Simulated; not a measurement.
# CO2, a composed functional: a self-consistent calculation at fixed positions

Program: an electronic-structure code (development build), plane waves with its own PAW datasets. The cell is a crystal's, with a point defect. It was generated, and needn't be a real material.

## Input

Lengths are in Å, energies in eV and positions fractional. Keys for the starting density, mixing and convergence are left out.

```yaml
crystal:
  lattice:
    - [-0.010874, 2.10426, 2.099397]
    - [2.170944, -0.031759, 2.120282]
    - [2.163876, 2.118076, -0.02469]
  atoms:
    - { symbol: C, position: [0.002373, 0.988352, 0.047967] }
    - { symbol: O, position: [0.234413, 0.248655, 0.261001] }
    - { symbol: O, position: [0.781004, 0.770464, 0.728346] }
kpoints:
  mp_grid: { grid: [7, 7, 7], shift: [0.0, 0.5, 0.5] }
magnetization:
  spin_polarized: false
scf:
  occupations: { method: fermi_dirac }
  lower_state_search: "off"
hamiltonian:
  pseudopotentials: { kind: paw }
  xc: { exchange: r2scan, correlation: pbe }
basis:
  ecutwfc: 500
```

## Result

- Free energy: -1375.7339 eV per cell, -458.5780 eV per atom (its zero depends on the PAW datasets)
- Energy extrapolated to zero smearing: -1375.7098 eV per cell
- Valence electrons: 16
- k-points at the start of the run: 172
- Spin: not polarised

Electrons near each atom are the smooth valence density's integral over a sphere (radii in Å: C 1.06, O 0.95). The spheres may overlap, only waves up to 11 Å⁻¹ are summed, and the values aren't ionic charges.

| Atom | Electrons |
|---|---|
| C 1 | 3.44 |
| O 2 | 5.62 |
| O 3 | 5.63 |

Long-wave Fourier components of the smooth valence density, as its integral over the cell times exp(-iG·r), in electrons:

| h k l | d, Å | Re | Im |
|---|---|---|---|
| 0 1 0 | 2.495 | 2.07 | 0.06 |
| 0 0 1 | 2.484 | 0.73 | -0.42 |
| 1 0 0 | 2.462 | 2.62 | -0.08 |
| 1 1 1 | 2.445 | 0.66 | -0.28 |
| 0 1 1 | 2.173 | -5.43 | -0.08 |
| 1 0 1 | 2.127 | -5.36 | -0.24 |
| 1 1 0 | 2.122 | -5.15 | 0.75 |
| 1 -1 0 | 1.526 | 4.12 | 0.00 |
| 1 0 -1 | 1.520 | 3.97 | -0.17 |
| 0 1 -1 | 1.518 | 4.02 | -0.17 |
| 1 2 1 | 1.517 | 4.02 | -0.56 |
| 1 1 2 | 1.514 | 4.05 | -0.39 |
| 2 1 1 | 1.486 | 3.77 | -0.52 |
| 0 2 1 | 1.310 | 0.06 | -0.02 |

This state isn't known to be the ground state.
